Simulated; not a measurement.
# HgPd3, PBE: a self-consistent calculation at fixed positions

Program: an electronic-structure code (development build), plane waves with its own PAW datasets. The cell is a known structure type with other elements put in, then strained and with its atoms displaced. It was generated, and needn't be a real material.

## Input

Lengths are in Å, energies in eV and positions fractional. Keys for the starting density, mixing and convergence are left out.

```yaml
crystal:
  lattice:
    - [0.025848, 3.972151, 0.030349]
    - [3.974726, 0.025848, -0.006436]
    - [2.006106, 1.97156, -3.667329]
  atoms:
    - { symbol: Hg, position: [0.988515, 0.980061, 0.007772] }
    - { symbol: Pd, position: [0.773949, 0.223042, 0.515487] }
    - { symbol: Pd, position: [0.230511, 0.733784, 0.528066] }
    - { symbol: Pd, position: [0.526872, 0.488697, 0.973038] }
kpoints:
  mp_grid: { grid: [5, 5, 5], shift: [0.0, 0.0, 0.5] }
magnetization:
  spin_polarized: false
scf:
  occupations: { method: fermi_dirac, width: 0.0857 }
  lower_state_search: "off"
hamiltonian:
  pseudopotentials: { kind: paw }
  xc: pbe
basis:
  ecutwfc: 420
```

## Result

- Free energy: -34731.5572 eV per cell, -8682.8893 eV per atom (its zero depends on the PAW datasets)
- Energy extrapolated to zero smearing: -34731.5162 eV per cell
- Valence electrons: 74
- k-points at the start of the run: 63
- Spin: not polarised

Electrons near each atom are the smooth valence density's integral over a sphere (radii in Å: Hg 1.40, Pd 1.40). The spheres may overlap, only waves up to 11 Å⁻¹ are summed, and the values aren't ionic charges.

| Atom | Electrons |
|---|---|
| Hg 1 | 18.95 |
| Pd 2 | 17.56 |
| Pd 3 | 17.56 |
| Pd 4 | 17.53 |

Long-wave Fourier components of the smooth valence density, as its integral over the cell times exp(-iG·r), in electrons:

| h k l | d, Å | Re | Im |
|---|---|---|---|
| 0 0 1 | 3.679 | 1.10 | 5.20 |
| 1 0 0 | 3.517 | 4.71 | 3.15 |
| 0 1 1 | 3.502 | -0.57 | -2.01 |
| 0 1 0 | 3.492 | 1.79 | 0.94 |
| 1 0 1 | 3.473 | -1.49 | 0.70 |
| 1 1 1 | 2.828 | 0.63 | 2.89 |
| 1 -1 0 | 2.791 | 0.95 | -0.01 |
| 1 1 0 | 2.251 | 34.9 | 3.06 |
| 1 -1 -1 | 2.238 | 34.0 | -3.70 |
| 1 1 2 | 2.233 | 34.5 | 0.34 |
| 1 -1 1 | 2.210 | 33.6 | -6.29 |
| 1 0 -1 | 2.101 | -1.99 | 3.33 |
| 0 1 2 | 2.090 | 2.82 | -3.19 |
| 0 1 -1 | 2.084 | 0.39 | 2.24 |

This state isn't known to be the ground state.
